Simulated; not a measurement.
# ErCo3, a composed functional: a self-consistent calculation at fixed positions

Program: an electronic-structure code (development build), plane waves with its own PAW datasets. The cell is a known structure type with other elements put in, then strained and with its atoms displaced. It was generated, and needn't be a real material.

## Input

Lengths are in Å, energies in eV and positions fractional. Keys for the starting density, mixing and convergence are left out.

```yaml
crystal:
  lattice:
    - [3.833551, 0.023189, -0.013278]
    - [0.023189, 3.881226, -0.027495]
    - [-0.013278, -0.027495, 3.888336]
  atoms:
    - { symbol: Er, position: [0.018221, 0.986971, 0.968704] }
    - { symbol: Co, position: [0.978295, 0.484519, 0.489987] }
    - { symbol: Co, position: [0.521327, 0.004757, 0.534312] }
    - { symbol: Co, position: [0.504229, 0.494226, 0.98982] }
kpoints:
  mp_grid: { grid: [5, 5, 5], shift: [0.0, 0.0, 0.0] }
magnetization:
  spin_polarized: false
scf:
  occupations: { method: fermi_dirac }
  lower_state_search: standard
hamiltonian:
  pseudopotentials: { kind: paw }
  xc: { exchange: r2scan, correlation: pbe }
basis:
  ecutwfc: 500
```

## Result

- Free energy: -27484.7218 eV per cell, -6871.1805 eV per atom (its zero depends on the PAW datasets)
- Energy extrapolated to zero smearing: -27484.4789 eV per cell
- Valence electrons: 73
- k-points at the start of the run: 63
- Spin: not polarised

Electrons near each atom are the smooth valence density's integral over a sphere (radii in Å: Er 1.40, Co 1.39). The spheres may overlap, only waves up to 11 Å⁻¹ are summed, and the values aren't ionic charges.

| Atom | Electrons |
|---|---|
| Er 1 | 20.36 |
| Co 2 | 16.64 |
| Co 3 | 16.69 |
| Co 4 | 16.65 |

Long-wave Fourier components of the smooth valence density, as its integral over the cell times exp(-iG·r), in electrons:

| h k l | d, Å | Re | Im |
|---|---|---|---|
| 0 0 1 | 3.888 | 2.68 | 6.35 |
| 0 1 0 | 3.881 | 2.68 | -0.94 |
| 1 0 0 | 3.833 | 2.52 | 2.26 |
| 0 1 -1 | 2.766 | 1.74 | -3.06 |
| 1 1 0 | 2.744 | 2.08 | -1.14 |
| 1 0 -1 | 2.739 | 1.00 | -2.97 |
| 0 1 1 | 2.728 | 1.33 | 7.37 |
| 1 0 1 | 2.720 | 1.06 | -5.83 |
| 1 -1 0 | 2.711 | 1.36 | -2.60 |
| 1 1 -1 | 2.257 | 42.6 | -0.84 |
| 1 -1 1 | 2.229 | 42.0 | -2.22 |
| 1 1 1 | 2.226 | 41.2 | 1.79 |
| 1 -1 -1 | 2.219 | 41.5 | -4.73 |
| 0 0 2 | 1.944 | 36.0 | 2.23 |

This state isn't known to be the ground state.
